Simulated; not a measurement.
# K2OsCl6, r2SCAN: a self-consistent calculation at fixed positions

Program: an electronic-structure code (development build), plane waves with its own PAW datasets. The cell is a known structure type with other elements put in, then strained and with its atoms displaced. It was generated, and needn't be a real material.

## Input

Lengths are in Å, energies in eV and positions fractional. Keys for the starting density, mixing and convergence are left out.

```yaml
crystal:
  lattice:
    - [0.016686, 5.052966, 5.021802]
    - [5.090197, -0.020293, 5.058781]
    - [5.05947, 5.059218, 0.010435]
  atoms:
    - { symbol: K, position: [0.275701, 0.244431, 0.219125] }
    - { symbol: K, position: [0.770314, 0.766505, 0.772778] }
    - { symbol: Os, position: [0.052589, 0.944821, 0.013163] }
    - { symbol: Cl, position: [0.770846, 0.231401, 0.271147] }
    - { symbol: Cl, position: [0.222358, 0.776179, 0.226206] }
    - { symbol: Cl, position: [0.246781, 0.734151, 0.793476] }
    - { symbol: Cl, position: [0.7365, 0.258121, 0.779974] }
    - { symbol: Cl, position: [0.197929, 0.24052, 0.815208] }
    - { symbol: Cl, position: [0.806616, 0.727761, 0.228153] }
kpoints:
  mp_grid: { grid: [3, 3, 3], shift: [0.5, 0.0, 0.0] }
magnetization:
  spin_polarized: false
scf:
  occupations: { method: fermi_dirac }
  lower_state_search: "off"
hamiltonian:
  pseudopotentials: { kind: paw }
  xc: r2scan
basis:
  ecutwfc: 500
```

## Result

- Free energy: -20993.3068 eV per cell, -2332.5896 eV per atom (its zero depends on the PAW datasets)
- Energy extrapolated to zero smearing: -20993.1451 eV per cell
- Valence electrons: 76
- k-points at the start of the run: 14
- Spin: not polarised

Electrons near each atom are the smooth valence density's integral over a sphere (radii in Å: K 1.40, Os 1.40, Cl 1.28). The spheres may overlap, only waves up to 11 Å⁻¹ are summed, and the values aren't ionic charges.

| Atom | Electrons |
|---|---|
| K 1 | 7.79 |
| K 2 | 7.78 |
| Os 3 | 15.29 |
| Cl 4 | 6.16 |
| Cl 5 | 6.69 |
| Cl 6 | 6.35 |
| Cl 7 | 6.16 |
| Cl 8 | 6.28 |
| Cl 9 | 6.26 |

Long-wave Fourier components of the smooth valence density, as the integral over the cell of the density times exp(-iG·r), in electrons:

| h k l | d, Å | Re | Im |
|---|---|---|---|
| 0 1 0 | 5.872 | 13.9 | 4.04 |
| 1 1 1 | 5.841 | 12.4 | -0.34 |
| 0 0 1 | 5.824 | 21.7 | -1.63 |
| 1 0 0 | 5.815 | 17.7 | -3.97 |
| 0 1 1 | 5.066 | 9.13 | 2.73 |
| 1 0 1 | 5.066 | 8.93 | -9.21 |
| 1 1 0 | 5.035 | 10.6 | 2.62 |
| 1 2 1 | 3.588 | 12.0 | -0.09 |
| 1 -1 0 | 3.587 | 10.5 | -9.47 |
| 0 1 -1 | 3.581 | 12.5 | 5.11 |
| 1 1 2 | 3.578 | 12.8 | -1.30 |
| 2 1 1 | 3.562 | 12.3 | -9.71 |
| 1 0 -1 | 3.555 | 14.2 | -5.33 |
| 0 2 1 | 3.065 | 0.86 | 5.36 |

This state isn't known to be the ground state.
